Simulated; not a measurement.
# PbF3Cs, BLYP: a self-consistent calculation at fixed positions

Program: an electronic-structure code (development build), plane waves with its own PAW datasets. The cell matches entry 1542035 of the Crystallography Open Database, at 0.992 times its volume per atom.

## Input

Lengths are in Å, energies in eV and positions fractional. Keys for the starting density, mixing and convergence are left out.

```yaml
crystal:
  lattice:
    - [4.78652832, 0.0, 0.0]
    - [0.0, 4.78652832, 0.0]
    - [0.0, 0.0, 4.78652832]
  atoms:
    - { symbol: Pb, position: [0.0, 0.0, 0.0] }
    - { symbol: F, position: [0.5, 0.0, 0.0] }
    - { symbol: F, position: [0.0, 0.5, 0.0] }
    - { symbol: F, position: [0.0, 0.0, 0.5] }
    - { symbol: Cs, position: [0.5, 0.5, 0.5] }
kpoints:
  mp_grid: { grid: [4, 4, 4], shift: [0.5, 0.5, 0.5] }
magnetization:
  spin_polarized: false
scf:
  occupations: { method: gaussian, width: 0.1892 }
  lower_state_search: "off"
hamiltonian:
  pseudopotentials: { kind: paw }
  xc: blyp
basis:
  ecutwfc: 420
```

## Result

- Free energy: -20060.9975 eV per cell, -4012.1995 eV per atom (its zero depends on the PAW datasets)
- Energy extrapolated to zero smearing: -20060.9975 eV per cell
- Valence electrons: 44
- k-points at the start of the run: 4
- Spin: not polarised

Electrons near each atom are the smooth valence density's integral over a sphere (radii in Å: Pb 1.40, F 0.96, Cs 1.40). The spheres may overlap, only waves up to 11 Å⁻¹ are summed, and the values aren't ionic charges.

| Atom | Electrons |
|---|---|
| Pb 1 | 11.87 |
| F 2 | 6.68 |
| F 3 | 6.68 |
| F 4 | 6.68 |
| Cs 5 | 6.67 |

Long-wave Fourier components of the smooth valence density, as its integral over the cell times exp(-iG·r), in electrons:

| h k l | d, Å | Re | Im |
|---|---|---|---|
| 0 0 1 | 4.787 | 11.4 | 0.00 |
| 0 1 0 | 4.787 | 11.4 | 0.00 |
| 1 0 0 | 4.787 | 11.4 | 0.00 |
| 0 1 1 | 3.385 | 6.17 | 0.00 |
| 0 1 -1 | 3.385 | 6.17 | 0.00 |
| 1 0 1 | 3.385 | 6.17 | 0.00 |
| 1 0 -1 | 3.385 | 6.17 | 0.00 |
| 1 1 0 | 3.385 | 6.17 | 0.00 |
| 1 -1 0 | 3.385 | 6.17 | 0.00 |
| 1 1 1 | 2.764 | -11.5 | 0.00 |
| 1 1 -1 | 2.764 | -11.5 | 0.00 |
| 1 -1 1 | 2.764 | -11.5 | 0.00 |
| 1 -1 -1 | 2.764 | -11.5 | 0.00 |
| 0 0 2 | 2.393 | 21.6 | 0.00 |

This state isn't known to be the ground state.
